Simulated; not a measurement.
# O3LaV, a composed functional: a self-consistent calculation at fixed positions

Program: an electronic-structure code (development build), plane waves with its own PAW datasets. The cell is a slab in vacuum. It was generated, and needn't be a real material.

## Input

Lengths are in Å, energies in eV and positions fractional. Keys for the starting density, mixing and convergence are left out.

```yaml
crystal:
  lattice:
    - [3.969093, 0.0, 0.0]
    - [0.286151, 5.609093, 0.0]
    - [0.0, 0.0, 15.106992]
  atoms:
    - { symbol: O, position: [0.995856, 0.622682, 0.04461] }
    - { symbol: O, position: [0.488012, 0.391601, 0.138902] }
    - { symbol: O, position: [0.506042, 0.887242, 0.138342] }
    - { symbol: La, position: [0.996265, 0.12451, 0.044061] }
    - { symbol: V, position: [0.496707, 0.632604, 0.046375] }
kpoints:
  mp_grid: { grid: [5, 3, 1], shift: [0.0, 0.5, 0.0] }
magnetization:
  spin_polarized: false
scf:
  occupations: { method: fermi_dirac, width: 0.0279 }
  lower_state_search: "off"
hamiltonian:
  pseudopotentials: { kind: paw }
  xc: { exchange: { b88: 0.69, rpbe: 0.31 }, correlation: pbe }
basis:
  ecutwfc: 420
```

## Result

- Free energy: -10894.3966 eV per cell, -2178.8793 eV per atom (its zero depends on the PAW datasets)
- Energy extrapolated to zero smearing: -10894.3815 eV per cell
- Valence electrons: 42
- k-points at the start of the run: 8
- Spin: not polarised

Electrons near each atom are the smooth valence density's integral over a sphere (radii in Å: O 0.95, La 1.40, V 1.40). The spheres may overlap, only waves up to 11 Å⁻¹ are summed, and the values aren't ionic charges.

| Atom | Electrons |
|---|---|
| O 1 | 5.60 |
| O 2 | 5.44 |
| O 3 | 5.44 |
| La 4 | 8.04 |
| V 5 | 12.50 |

Long-wave Fourier components of the smooth valence density, as its integral over the cell times exp(-iG·r), in electrons:

| h k l | d, Å | Re | Im |
|---|---|---|---|
| 0 0 1 | 15.107 | 35.4 | -17.4 |
| 0 0 2 | 7.553 | 20.3 | -25.8 |
| 0 1 0 | 5.609 | -6.11 | 6.81 |
| 0 1 1 | 5.258 | -3.76 | 8.31 |
| 0 1 -1 | 5.258 | -7.84 | 4.63 |
| 0 0 3 | 5.036 | 5.90 | -23.1 |
| 0 1 2 | 4.503 | -1.12 | 8.95 |
| 0 1 -2 | 4.503 | -8.78 | 2.07 |
| 1 0 0 | 3.964 | -9.14 | -0.13 |
| 1 0 1 | 3.834 | -5.62 | 7.50 |
| 1 0 -1 | 3.834 | -5.36 | -7.62 |
| 0 0 4 | 3.777 | -0.97 | -15.0 |
| 0 1 3 | 3.747 | 1.45 | 8.69 |
| 0 1 -3 | 3.747 | -8.84 | -0.55 |

This state isn't known to be the ground state.
